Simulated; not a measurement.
# Te4Sc4, BLYP: a self-consistent calculation at fixed positions

Program: an electronic-structure code (development build), plane waves with its own PAW datasets. The cell is a slab in vacuum. It was generated, and needn't be a real material.

## Input

Lengths are in Å, energies in eV and positions fractional. Keys for the starting density, mixing and convergence are left out.

```yaml
crystal:
  lattice:
    - [6.985084, 0.0, 0.0]
    - [-0.036598, 13.614928, 0.0]
    - [0.0, 0.0, 10.902464]
  atoms:
    - { symbol: Te, position: [0.384345, 0.272293, 0.088301] }
    - { symbol: Te, position: [0.103003, 0.757319, 0.11085] }
    - { symbol: Te, position: [0.765511, 0.98582, 0.08011] }
    - { symbol: Te, position: [0.720493, 0.50607, 0.062697] }
    - { symbol: Sc, position: [0.43143, 0.615942, 0.09417] }
    - { symbol: Sc, position: [0.086111, 0.129189, 0.09517] }
    - { symbol: Sc, position: [0.394274, 0.877193, 0.088655] }
    - { symbol: Sc, position: [0.061053, 0.375651, 0.09146] }
kpoints:
  mp_grid: { grid: [3, 2, 1], shift: [0.0, 0.5, 0.0] }
magnetization:
  spin_polarized: false
scf:
  occupations: { method: gaussian, width: 0.0566 }
  lower_state_search: "off"
hamiltonian:
  pseudopotentials: { kind: paw }
  xc: blyp
basis:
  ecutwfc: 420
```

## Result

- Free energy: -36556.2839 eV per cell, -4569.5355 eV per atom (its zero depends on the PAW datasets)
- Energy extrapolated to zero smearing: -36556.2806 eV per cell
- Valence electrons: 108
- k-points at the start of the run: 3
- Spin: not polarised

Electrons near each atom are the smooth valence density's integral over a sphere (radii in Å: Te 1.40, Sc 1.40). The spheres may overlap, only waves up to 11 Å⁻¹ are summed, and the values aren't ionic charges.

| Atom | Electrons |
|---|---|
| Te 1 | 14.16 |
| Te 2 | 14.16 |
| Te 3 | 14.09 |
| Te 4 | 14.21 |
| Sc 5 | 9.40 |
| Sc 6 | 9.28 |
| Sc 7 | 9.36 |
| Sc 8 | 9.35 |

Long-wave Fourier components of the smooth valence density, as its integral over the cell times exp(-iG·r), in electrons:

| h k l | d, Å | Re | Im |
|---|---|---|---|
| 0 1 0 | 13.615 | -2.00 | 1.46 |
| 0 0 1 | 10.902 | 86.9 | -53.8 |
| 0 1 1 | 8.510 | -0.22 | -0.36 |
| 0 1 -1 | 8.510 | -4.51 | 0.57 |
| 1 0 0 | 6.985 | 0.28 | -7.71 |
| 0 2 0 | 6.808 | 1.13 | 6.77 |
| 1 -1 0 | 6.222 | 8.28 | -0.42 |
| 1 1 0 | 6.208 | 4.45 | -1.32 |
| 1 0 1 | 5.881 | -8.79 | -5.95 |
| 1 0 -1 | 5.881 | 6.94 | -2.23 |
| 0 2 1 | 5.774 | 6.61 | 9.17 |
| 0 2 -1 | 5.774 | 0.23 | 2.09 |
| 0 0 2 | 5.451 | 39.2 | -78.7 |
| 1 -1 1 | 5.404 | 7.77 | -3.25 |

This state isn't known to be the ground state.
